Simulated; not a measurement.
# Zr2Si2S2, LDA: a self-consistent calculation at fixed positions

Program: an electronic-structure code (development build), plane waves with its own PAW datasets. The cell is a known structure type with other elements put in, at an estimated volume. It was generated, and needn't be a real material.

## Input

Lengths are in Å, energies in eV and positions fractional. Keys for the starting density, mixing and convergence are left out.

```yaml
crystal:
  lattice:
    - [3.462956, 0.0, 0.0]
    - [0.0, 3.462956, 0.0]
    - [0.0, 0.0, 7.937133]
  atoms:
    - { symbol: Zr, position: [0.0, 0.5, 0.259] }
    - { symbol: Zr, position: [0.5, 0.0, 0.741] }
    - { symbol: Si, position: [0.0, 0.0, 0.0] }
    - { symbol: Si, position: [0.5, 0.5, 0.0] }
    - { symbol: S, position: [0.0, 0.5, 0.615] }
    - { symbol: S, position: [0.5, 0.0, 0.385] }
kpoints:
  mp_grid: { grid: [5, 5, 3], shift: [0.5, 0.5, 0.5] }
magnetization:
  spin_polarized: false
scf:
  occupations: { method: cold, width: 0.0391 }
  lower_state_search: "off"
hamiltonian:
  pseudopotentials: { kind: paw }
  xc: lda
basis:
  ecutwfc: 420
```

## Result

- Free energy: -11119.2185 eV per cell, -1853.2031 eV per atom (its zero depends on the PAW datasets)
- Energy extrapolated to zero smearing: -11119.2185 eV per cell
- Valence electrons: 44
- k-points at the start of the run: 12
- Spin: not polarised

Electrons near each atom are the smooth valence density's integral over a sphere (radii in Å: Zr 1.40, Si 1.40, S 1.32). The spheres may overlap, only waves up to 11 Å⁻¹ are summed, and the values aren't ionic charges.

| Atom | Electrons |
|---|---|
| Zr 1 | 10.28 |
| Zr 2 | 10.28 |
| Si 3 | 3.87 |
| Si 4 | 3.87 |
| S 5 | 5.47 |
| S 6 | 5.47 |

Long-wave Fourier components of the smooth valence density, as its integral over the cell times exp(-iG·r), in electrons:

| h k l | d, Å | Re | Im |
|---|---|---|---|
| 0 0 1 | 7.937 | -2.46 | 0.00 |
| 0 0 2 | 3.969 | -10.6 | 0.00 |
| 0 1 1 | 3.174 | 0.00 | 8.83 |
| 0 1 -1 | 3.174 | 0.00 | -8.83 |
| 1 0 1 | 3.174 | 0.00 | -8.83 |
| 1 0 -1 | 3.174 | 0.00 | 8.83 |
| 0 0 3 | 2.646 | 5.28 | 0.00 |
| 0 1 2 | 2.609 | 0.00 | 2.94 |
| 0 1 -2 | 2.609 | 0.00 | -2.94 |
| 1 0 2 | 2.609 | 0.00 | -2.94 |
| 1 0 -2 | 2.609 | 0.00 | 2.94 |
| 1 1 0 | 2.449 | -11.4 | 0.00 |
| 1 -1 0 | 2.449 | -11.4 | 0.00 |
| 1 1 1 | 2.340 | 3.51 | 0.00 |

This state isn't known to be the ground state.
